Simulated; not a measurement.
# F6Rb2Ca2, revPBE: a self-consistent calculation at fixed positions

Program: an electronic-structure code (development build), plane waves with its own PAW datasets. The cell is a known structure type with other elements put in, at an estimated volume, with no exact symmetry. It was generated, and needn't be a real material.

## Input

Lengths are in Å, energies in eV and positions fractional. Keys for the starting density, mixing and convergence are left out.

```yaml
crystal:
  lattice:
    - [9.14742249, -0.16107693, -0.09284534]
    - [-0.08053797, 4.39526124, -0.05294269]
    - [-0.04642267, -0.05294269, 4.63726543]
  atoms:
    - { symbol: F, position: [0.000978, 0.479951, 0.515573] }
    - { symbol: F, position: [0.494888, 0.48961, 0.492844] }
    - { symbol: F, position: [0.248135, 0.987202, 0.527159] }
    - { symbol: F, position: [0.751385, 0.011059, 0.512885] }
    - { symbol: F, position: [0.254137, 0.512809, 0.006355] }
    - { symbol: F, position: [0.743233, 0.494015, 0.009578] }
    - { symbol: Rb, position: [0.004192, 0.00691, 0.011872] }
    - { symbol: Rb, position: [0.496058, 0.007402, 0.978323] }
    - { symbol: Ca, position: [0.247719, 0.506374, 0.509701] }
    - { symbol: Ca, position: [0.751984, 0.483646, 0.494111] }
kpoints:
  mp_grid: { grid: [2, 4, 4], shift: [0.5, 0.0, 0.5] }
magnetization:
  spin_polarized: false
scf:
  occupations: { method: fermi_dirac, width: 0.0316 }
  lower_state_search: "off"
hamiltonian:
  pseudopotentials: { kind: paw }
  xc: revpbe
basis:
  ecutwfc: 420
```

## Result

- Free energy: -15060.9552 eV per cell, -1506.0955 eV per atom (its zero depends on the PAW datasets)
- Energy extrapolated to zero smearing: -15060.9552 eV per cell
- Valence electrons: 80
- k-points at the start of the run: 16
- Spin: not polarised

Electrons near each atom are the smooth valence density's integral over a sphere (radii in Å: F 0.96, Rb 1.40, Ca 1.40). The spheres may overlap, only waves up to 11 Å⁻¹ are summed, and the values aren't ionic charges.

| Atom | Electrons |
|---|---|
| F 1 | 6.72 |
| F 2 | 6.71 |
| F 3 | 6.74 |
| F 4 | 6.74 |
| F 5 | 6.71 |
| F 6 | 6.71 |
| Rb 7 | 7.45 |
| Rb 8 | 7.46 |
| Ca 9 | 8.66 |
| Ca 10 | 8.64 |

Long-wave Fourier components of the smooth valence density, as the integral over the cell of the density times exp(-iG·r), in electrons:

| h k l | d, Å | Re | Im |
|---|---|---|---|
| 1 0 0 | 9.142 | -0.12 | -0.68 |
| 0 0 1 | 4.636 | -15.3 | 1.89 |
| 2 0 0 | 4.571 | -15.4 | 0.04 |
| 0 1 0 | 4.392 | -15.2 | -1.88 |
| 1 0 -1 | 4.170 | -2.09 | 0.12 |
| 1 0 1 | 4.100 | 0.68 | -0.38 |
| 1 -1 0 | 4.016 | -2.23 | 0.36 |
| 1 1 0 | 3.904 | 3.02 | -0.38 |
| 2 0 -1 | 3.289 | 9.68 | -0.02 |
| 0 1 -1 | 3.227 | 9.51 | -0.61 |
| 2 -1 0 | 3.226 | 9.50 | 1.32 |
| 2 0 1 | 3.221 | 9.40 | -0.89 |
| 0 1 1 | 3.151 | 9.19 | 3.10 |
| 2 1 0 | 3.111 | 9.07 | -1.56 |

This state isn't known to be the ground state.
